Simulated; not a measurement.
# RhLi, a composed functional: a self-consistent calculation at fixed positions

Program: an electronic-structure code (development build), plane waves with its own PAW datasets. The cell is a known structure type with other elements put in, at an estimated volume. It was generated, and needn't be a real material.

## Input

Lengths are in Å, energies in eV and positions fractional. Keys for the starting density, mixing and convergence are left out.

```yaml
crystal:
  lattice:
    - [1.29965637, 2.25106929, 0.0]
    - [-1.29965637, 2.25106929, 0.0]
    - [0.0, 0.0, 4.31432843]
  atoms:
    - { symbol: Rh, position: [0.0, 0.0, 0.0] }
    - { symbol: Li, position: [0.3333, 0.3334, 0.5] }
kpoints:
  mp_grid: { grid: [8, 8, 4], shift: [0.0, 0.0, 0.5] }
magnetization:
  spin_polarized: false
scf:
  occupations: { method: fermi_dirac, width: 0.082 }
  lower_state_search: "off"
hamiltonian:
  pseudopotentials: { kind: paw }
  xc: { exchange: slater, correlation: pbe }
basis:
  ecutwfc: 420
```

## Result

- Free energy: -6427.6851 eV per cell, -3213.8426 eV per atom (its zero depends on the PAW datasets)
- Energy extrapolated to zero smearing: -6427.6664 eV per cell
- Valence electrons: 20
- k-points at the start of the run: 42
- Spin: not polarised

Electrons near each atom are the smooth valence density's integral over a sphere (radii in Å: Rh 1.40, Li 1.40). The spheres may overlap, only waves up to 11 Å⁻¹ are summed, and the values aren't ionic charges.

| Atom | Electrons |
|---|---|
| Rh 1 | 16.42 |
| Li 2 | 3.16 |

Long-wave Fourier components of the smooth valence density, as its integral over the cell times exp(-iG·r), in electrons:

| h k l | d, Å | Re | Im |
|---|---|---|---|
| 0 0 1 | 4.314 | 11.1 | 0.00 |
| 0 1 0 | 2.251 | 7.02 | -1.39 |
| 1 0 0 | 2.251 | 7.02 | -1.39 |
| 1 1 0 | 2.251 | 7.02 | 1.39 |
| 0 0 2 | 2.157 | 8.80 | 0.00 |
| 0 1 1 | 1.996 | 7.32 | 1.28 |
| 0 1 -1 | 1.996 | 7.32 | 1.28 |
| 1 0 1 | 1.996 | 7.32 | 1.28 |
| 1 0 -1 | 1.996 | 7.32 | 1.28 |
| 1 1 1 | 1.996 | 7.32 | -1.28 |
| 1 1 -1 | 1.996 | 7.32 | -1.28 |
| 0 1 2 | 1.558 | 3.47 | -1.09 |
| 0 1 -2 | 1.558 | 3.47 | -1.09 |
| 1 0 2 | 1.558 | 3.47 | -1.09 |

This state isn't known to be the ground state.
